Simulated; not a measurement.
# Tl2Au2P2Se6, a composed functional: a self-consistent calculation at fixed positions

Program: an electronic-structure code (development build), plane waves with its own PAW datasets. The cell is strained, with displaced atoms. It was generated, and needn't be a real material.

## Input

Lengths are in Å, energies in eV and positions fractional. Keys for the starting density, mixing and convergence are left out.

```yaml
crystal:
  lattice:
    - [6.036684, 3.49661, -0.078269]
    - [6.170669, -3.725417, -0.003978]
    - [-1.816146, -3.500245, -7.239199]
  atoms:
    - { symbol: Tl, position: [0.036269, 0.282185, 0.781355] }
    - { symbol: Tl, position: [0.947493, 0.716994, 0.246734] }
    - { symbol: Au, position: [0.203363, 0.788648, 0.98419] }
    - { symbol: Au, position: [0.74908, 0.24745, 0.997588] }
    - { symbol: P, position: [0.374523, 0.0464, 0.358755] }
    - { symbol: P, position: [0.603736, 0.968534, 0.656186] }
    - { symbol: Se, position: [0.444091, 0.226634, 0.211268] }
    - { symbol: Se, position: [0.57313, 0.791015, 0.798076] }
    - { symbol: Se, position: [0.974569, 0.805576, 0.674561] }
    - { symbol: Se, position: [0.465592, 0.71019, 0.313782] }
    - { symbol: Se, position: [0.013347, 0.199966, 0.303781] }
    - { symbol: Se, position: [0.45654, 0.338439, 0.64245] }
kpoints:
  mp_grid: { grid: [4, 3, 3], shift: [0.0, 0.5, 0.0] }
magnetization:
  spin_polarized: false
scf:
  occupations: { method: cold, width: 0.0472 }
  lower_state_search: "off"
hamiltonian:
  pseudopotentials: { kind: paw }
  xc:
    exchange: { pbe: { weight: 1.0, kappa: 1.22, mu: 0.2386 } }
    correlation: { pbe: { weight: 1.0, beta: 0.085 } }
basis:
  ecutwfc: 420
```

## Result

- Free energy: -83708.2274 eV per cell, -6975.6856 eV per atom (its zero depends on the PAW datasets)
- Energy extrapolated to zero smearing: -83708.2274 eV per cell
- Valence electrons: 170
- k-points at the start of the run: 19
- Spin: not polarised

Electrons near each atom are the smooth valence density's integral over a sphere (radii in Å: Tl 1.40, Au 1.40, P 1.39, Se 1.40). The spheres may overlap, only waves up to 11 Å⁻¹ are summed, and the values aren't ionic charges.

| Atom | Electrons |
|---|---|
| Tl 1 | 11.12 |
| Tl 2 | 11.12 |
| Au 3 | 17.88 |
| Au 4 | 17.82 |
| P 5 | 5.47 |
| P 6 | 5.78 |
| Se 7 | 15.16 |
| Se 8 | 15.50 |
| Se 9 | 15.22 |
| Se 10 | 15.11 |
| Se 11 | 15.41 |
| Se 12 | 14.98 |

Long-wave Fourier components of the smooth valence density, as its integral over the cell times exp(-iG·r), in electrons:

| h k l | d, Å | Re | Im |
|---|---|---|---|
| 0 0 1 | 7.288 | 13.4 | -1.16 |
| 0 1 0 | 6.074 | 11.3 | 0.34 |
| 1 1 0 | 5.917 | 16.7 | 3.41 |
| 1 0 -1 | 5.837 | 16.6 | 2.20 |
| 0 1 1 | 5.460 | -7.92 | -1.05 |
| 1 0 0 | 5.408 | -5.88 | -2.99 |
| 1 1 -1 | 5.263 | 32.8 | -2.68 |
| 0 1 -1 | 4.141 | 15.0 | -0.42 |
| 1 1 1 | 4.128 | 11.1 | -8.07 |
| 1 0 -2 | 4.011 | 0.73 | -2.63 |
| 0 0 2 | 3.644 | -38.8 | 1.91 |
| 1 0 1 | 3.611 | -4.55 | 5.51 |
| 1 -1 -1 | 3.608 | -28.1 | -7.48 |
| 1 2 0 | 3.601 | -0.86 | -4.70 |

This state isn't known to be the ground state.
